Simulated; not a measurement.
# O10Sr2CsTa3, r2SCAN: a self-consistent calculation at fixed positions

Program: an electronic-structure code (development build), plane waves with its own PAW datasets. The cell is strained, with displaced atoms. It was generated, and needn't be a real material.

## Input

Lengths are in Å, energies in eV and positions fractional. Keys for the starting density, mixing and convergence are left out.

```yaml
crystal:
  lattice:
    - [3.81175498, 0.03639447, -0.02324372]
    - [0.03639447, 3.86644101, 0.05639296]
    - [-0.09261661, 0.2247026, 15.38824895]
  atoms:
    - { symbol: O, position: [0.99922285, 0.50280335, 0.25670986] }
    - { symbol: O, position: [0.50094325, 0.99549897, 0.25887152] }
    - { symbol: O, position: [0.99664326, 0.49877507, 0.74382899] }
    - { symbol: O, position: [0.49798826, 0.00289951, 0.74321085] }
    - { symbol: Sr, position: [0.50088891, 0.49556775, 0.14430726] }
    - { symbol: Sr, position: [0.49885744, 0.50342367, 0.85703242] }
    - { symbol: O, position: [0.99461531, 0.99881052, 0.39615972] }
    - { symbol: O, position: [0.99997851, 0.99864033, 0.60447343] }
    - { symbol: Cs, position: [0.49384907, 0.5031304, 0.5010179] }
    - { symbol: Ta, position: [0.00272386, 0.00215889, 0.28341202] }
    - { symbol: Ta, position: [0.00303107, 0.00165963, 0.71548098] }
    - { symbol: O, position: [0.99885187, 0.99947141, 0.12773763] }
    - { symbol: O, position: [0.99699557, 0.00659134, 0.87214616] }
    - { symbol: O, position: [0.9941233, 0.50353371, 0.99936044] }
    - { symbol: O, position: [0.50300058, 0.00031957, 0.00074616] }
    - { symbol: Ta, position: [0.99886333, 0.00155267, 0.00151171] }
kpoints:
  mp_grid: { grid: [5, 5, 2], shift: [0.5, 0.5, 0.5] }
magnetization:
  spin_polarized: false
scf:
  occupations: { method: fermi_dirac }
  lower_state_search: "off"
hamiltonian:
  pseudopotentials: { kind: paw }
  xc: r2scan
basis:
  ecutwfc: 500
```

## Result

- Free energy: -48339.3358 eV per cell, -3021.2085 eV per atom (its zero depends on the PAW datasets)
- Energy extrapolated to zero smearing: -48339.3358 eV per cell
- Valence electrons: 128
- k-points at the start of the run: 25
- Spin: not polarised

Electrons near each atom are the smooth valence density's integral over a sphere (radii in Å: O 0.95, Sr 1.40, Cs 1.40, Ta 1.40). The spheres may overlap, only waves up to 11 Å⁻¹ are summed, and the values aren't ionic charges.

| Atom | Electrons |
|---|---|
| O 1 | 5.87 |
| O 2 | 5.90 |
| O 3 | 5.86 |
| O 4 | 5.89 |
| Sr 5 | 8.08 |
| Sr 6 | 8.08 |
| O 7 | 5.82 |
| O 8 | 5.86 |
| Cs 9 | 6.70 |
| Ta 10 | 12.38 |
| Ta 11 | 12.43 |
| O 12 | 5.80 |
| O 13 | 5.77 |
| O 14 | 5.90 |
| O 15 | 5.93 |
| Ta 16 | 12.38 |

Long-wave Fourier components of the smooth valence density, as the integral over the cell of the density times exp(-iG·r), in electrons:

| h k l | d, Å | Re | Im |
|---|---|---|---|
| 0 0 1 | 15.382 | 20.2 | -0.09 |
| 0 0 2 | 7.691 | -14.9 | -0.22 |
| 0 0 3 | 5.128 | 12.2 | 0.04 |
| 0 1 0 | 3.865 | 28.7 | -0.13 |
| 0 0 4 | 3.846 | 23.8 | -0.38 |
| 1 0 0 | 3.811 | 28.6 | 0.28 |
| 0 1 1 | 3.775 | 0.86 | -0.36 |
| 0 1 -1 | 3.722 | 0.29 | -0.14 |
| 1 0 -1 | 3.710 | 0.57 | 0.53 |
| 1 0 1 | 3.688 | 0.87 | 0.49 |
| 0 1 2 | 3.495 | -5.26 | 0.00 |
| 1 0 -2 | 3.432 | -4.94 | 0.61 |
| 0 1 -2 | 3.413 | -4.97 | 0.41 |
| 1 0 2 | 3.398 | -5.19 | 0.15 |

This state isn't known to be the ground state.
